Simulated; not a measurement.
# GdPb3, PBE: a self-consistent calculation at fixed positions

Program: an electronic-structure code (development build), plane waves with its own PAW datasets. The cell is strained, with displaced atoms. It was generated, and needn't be a real material.

## Input

Lengths are in Å, energies in eV and positions fractional. Keys for the starting density, mixing and convergence are left out.

```yaml
crystal:
  lattice:
    - [4.834296, 0.023174, 0.010425]
    - [0.023174, 4.807965, -0.008403]
    - [0.010425, -0.008403, 4.810374]
  atoms:
    - { symbol: Gd, position: [0.010016, 0.911235, 0.960534], spin: -4.23 }
    - { symbol: Pb, position: [0.010017, 0.397701, 0.490348] }
    - { symbol: Pb, position: [0.498841, 0.994601, 0.437562] }
    - { symbol: Pb, position: [0.509237, 0.459344, 0.977377] }
kpoints:
  mp_grid: { grid: [4, 4, 4], shift: [0.0, 0.5, 0.0] }
magnetization:
  spin_polarized: true
scf:
  occupations: { method: gaussian, width: 0.0187 }
  lower_state_search: "off"
hamiltonian:
  pseudopotentials: { kind: paw }
  xc: pbe
basis:
  ecutwfc: 420
```

## Result

- Free energy: -45052.3895 eV per cell, -11263.0974 eV per atom (its zero depends on the PAW datasets)
- Valence electrons: 60
- Spin: collinear
- Total spin moment of the cell: about -6.8 μB

Electrons near each atom are the smooth valence density's integral over a sphere (radii in Å: Gd 1.40, Pb 1.40). The spheres may overlap, only waves up to 11 Å⁻¹ are summed, and the values aren't ionic charges. The spin moments are the program's own, from other spheres that don't overlap.

| Atom | Electrons | Spin moment, μB |
|---|---|---|
| Gd 1 | 15.71 | -6.86 |
| Pb 2 | 12.11 | 0.02 |
| Pb 3 | 12.11 | 0.02 |
| Pb 4 | 12.09 | 0.01 |

Long-wave Fourier components of the smooth valence density, as the integral over the cell of the density times exp(-iG·r), in electrons:

| h k l | d, Å | Re | Im |
|---|---|---|---|
| 1 0 0 | 4.834 | 3.34 | -1.02 |
| 0 0 1 | 4.810 | 3.66 | 0.23 |
| 0 1 0 | 4.808 | 3.67 | -1.29 |
| 1 1 0 | 3.425 | 2.82 | 2.11 |
| 1 0 1 | 3.417 | 2.16 | 4.70 |
| 0 1 -1 | 3.406 | 1.61 | 10.1 |
| 1 0 -1 | 3.402 | 2.05 | -3.95 |
| 0 1 1 | 3.394 | -1.13 | 6.93 |
| 1 -1 0 | 3.393 | 2.42 | -3.53 |
| 1 1 1 | 2.791 | 25.5 | 15.9 |
| 1 1 -1 | 2.789 | 28.8 | 3.81 |
| 1 -1 1 | 2.780 | 27.7 | -6.37 |
| 1 -1 -1 | 2.765 | 23.5 | -17.9 |
| 2 0 0 | 2.417 | 25.4 | -2.36 |

This state isn't known to be the ground state.
